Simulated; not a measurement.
# Au10Mn4, PBEsol: a self-consistent calculation at fixed positions

Program: an electronic-structure code (development build), plane waves with its own PAW datasets. The cell is strained, with displaced atoms. It was generated, and needn't be a real material.

## Input

Lengths are in Å, energies in eV and positions fractional. Keys for the starting density, mixing and convergence are left out.

```yaml
crystal:
  lattice:
    - [8.919813, 0.003373, 0.211905]
    - [0.001452, 3.920054, -0.046007]
    - [-0.679401, -0.075045, 6.407682]
  atoms:
    - { symbol: Au, position: [0.43321, 0.082988, 0.321549] }
    - { symbol: Au, position: [0.936202, 0.466132, 0.287591] }
    - { symbol: Mn, position: [0.527333, 0.465788, 0.990691] }
    - { symbol: Au, position: [0.587873, 0.997409, 0.712708] }
    - { symbol: Au, position: [0.234835, 0.459887, 0.155801] }
    - { symbol: Mn, position: [0.011989, 0.037944, 0.033834] }
    - { symbol: Au, position: [0.29388, 0.029373, 0.899452] }
    - { symbol: Au, position: [0.055054, 0.473468, 0.726171] }
    - { symbol: Au, position: [0.737456, 0.989869, 0.131589] }
    - { symbol: Mn, position: [0.647979, 0.469137, 0.379983] }
    - { symbol: Mn, position: [0.15468, 0.967523, 0.432678] }
    - { symbol: Au, position: [0.340647, 0.487522, 0.526221] }
    - { symbol: Au, position: [0.854819, 0.029031, 0.577487] }
    - { symbol: Au, position: [0.772254, 0.516738, 0.835796] }
kpoints:
  mp_grid: { grid: [2, 5, 3], shift: [0.0, 0.0, 0.0] }
magnetization:
  spin_polarized: false
scf:
  occupations: { method: fermi_dirac }
  lower_state_search: "off"
hamiltonian:
  pseudopotentials: { kind: paw }
  xc: pbesol
basis:
  ecutwfc: 420
```

## Result

- Free energy: -145535.3657 eV per cell, -10395.3833 eV per atom (its zero depends on the PAW datasets)
- Energy extrapolated to zero smearing: -145534.9303 eV per cell
- Valence electrons: 250
- k-points at the start of the run: 16
- Spin: not polarised

Electrons near each atom are the smooth valence density's integral over a sphere (radii in Å: Au 1.40, Mn 1.40). The spheres may overlap, only waves up to 11 Å⁻¹ are summed, and the values aren't ionic charges.

| Atom | Electrons |
|---|---|
| Au 1 | 18.38 |
| Au 2 | 18.01 |
| Mn 3 | 14.40 |
| Au 4 | 18.03 |
| Au 5 | 18.25 |
| Mn 6 | 14.44 |
| Au 7 | 17.95 |
| Au 8 | 17.92 |
| Au 9 | 18.03 |
| Mn 10 | 14.44 |
| Mn 11 | 14.38 |
| Au 12 | 18.30 |
| Au 13 | 18.05 |
| Au 14 | 18.15 |

Long-wave Fourier components of the smooth valence density, as its integral over the cell times exp(-iG·r), in electrons:

| h k l | d, Å | Re | Im |
|---|---|---|---|
| 1 0 0 | 8.892 | 0.64 | 3.63 |
| 0 0 1 | 6.421 | -1.58 | -6.83 |
| 1 0 -1 | 5.420 | 10.1 | 1.99 |
| 1 0 1 | 5.014 | -9.57 | 4.84 |
| 2 0 0 | 4.446 | -12.1 | 4.26 |
| 0 1 0 | 3.919 | -1.37 | -24.8 |
| 2 0 -1 | 3.804 | -12.8 | -11.1 |
| 1 -1 0 | 3.588 | 1.63 | -0.44 |
| 1 1 0 | 3.584 | -9.27 | 5.79 |
| 2 0 1 | 3.523 | 2.71 | -7.50 |
| 0 1 -1 | 3.381 | 9.61 | -4.58 |
| 0 1 1 | 3.311 | -6.39 | 2.22 |
| 0 0 2 | 3.210 | -2.40 | 6.40 |
| 1 1 -1 | 3.205 | -10.5 | -2.26 |

This state isn't known to be the ground state.
